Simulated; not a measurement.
# CaF2, r2SCAN: a self-consistent calculation at fixed positions

Program: an electronic-structure code (development build), plane waves with its own PAW datasets. The cell is a known structure type with other elements put in, then strained and with its atoms displaced. It was generated, and needn't be a real material.

## Input

Lengths are in Å, energies in eV and positions fractional. Keys for the starting density, mixing and convergence are left out.

```yaml
crystal:
  lattice:
    - [-0.063248, 2.784172, 2.695827]
    - [2.719535, -0.098023, 2.730602]
    - [2.728413, 2.827824, -0.1069]
  atoms:
    - { symbol: Ca, position: [0.074642, 0.971689, 0.964277] }
    - { symbol: F, position: [0.324488, 0.185884, 0.212577] }
    - { symbol: F, position: [0.784446, 0.741031, 0.755312] }
kpoints:
  mp_grid: { grid: [6, 6, 6], shift: [0.0, 0.0, 0.0] }
magnetization:
  spin_polarized: false
scf:
  occupations: { method: fermi_dirac, width: 0.1008 }
  lower_state_search: "off"
hamiltonian:
  pseudopotentials: { kind: paw }
  xc: r2scan
basis:
  ecutwfc: 500
```

## Result

- Free energy: -3447.8699 eV per cell, -1149.2900 eV per atom (its zero depends on the PAW datasets)
- Energy extrapolated to zero smearing: -3447.8699 eV per cell
- Valence electrons: 24
- k-points at the start of the run: 112
- Spin: not polarised

Electrons near each atom are the smooth valence density's integral over a sphere (radii in Å: Ca 1.40, F 0.96). The spheres may overlap, only waves up to 11 Å⁻¹ are summed, and the values aren't ionic charges.

| Atom | Electrons |
|---|---|
| Ca 1 | 8.45 |
| F 2 | 6.76 |
| F 3 | 6.76 |

Long-wave Fourier components of the smooth valence density, as its integral over the cell times exp(-iG·r), in electrons:

| h k l | d, Å | Re | Im |
|---|---|---|---|
| 0 0 1 | 3.284 | 7.45 | 1.50 |
| 0 1 0 | 3.267 | 7.89 | 1.52 |
| 1 0 0 | 3.218 | 3.94 | -2.20 |
| 1 1 1 | 3.120 | 3.73 | -0.36 |
| 1 0 1 | 2.852 | -5.31 | 1.29 |
| 1 1 0 | 2.763 | -5.54 | -0.32 |
| 0 1 1 | 2.755 | -4.76 | -1.23 |
| 0 1 -1 | 2.037 | 11.8 | 0.88 |
| 1 -1 0 | 2.002 | 9.34 | -6.33 |
| 1 0 -1 | 1.978 | 9.65 | -5.55 |
| 1 1 2 | 1.961 | 10.9 | 1.22 |
| 2 1 1 | 1.936 | 10.2 | -4.40 |
| 1 2 1 | 1.925 | 10.4 | 1.93 |
| 1 -1 1 | 1.739 | 1.60 | -0.66 |

This state isn't known to be the ground state.
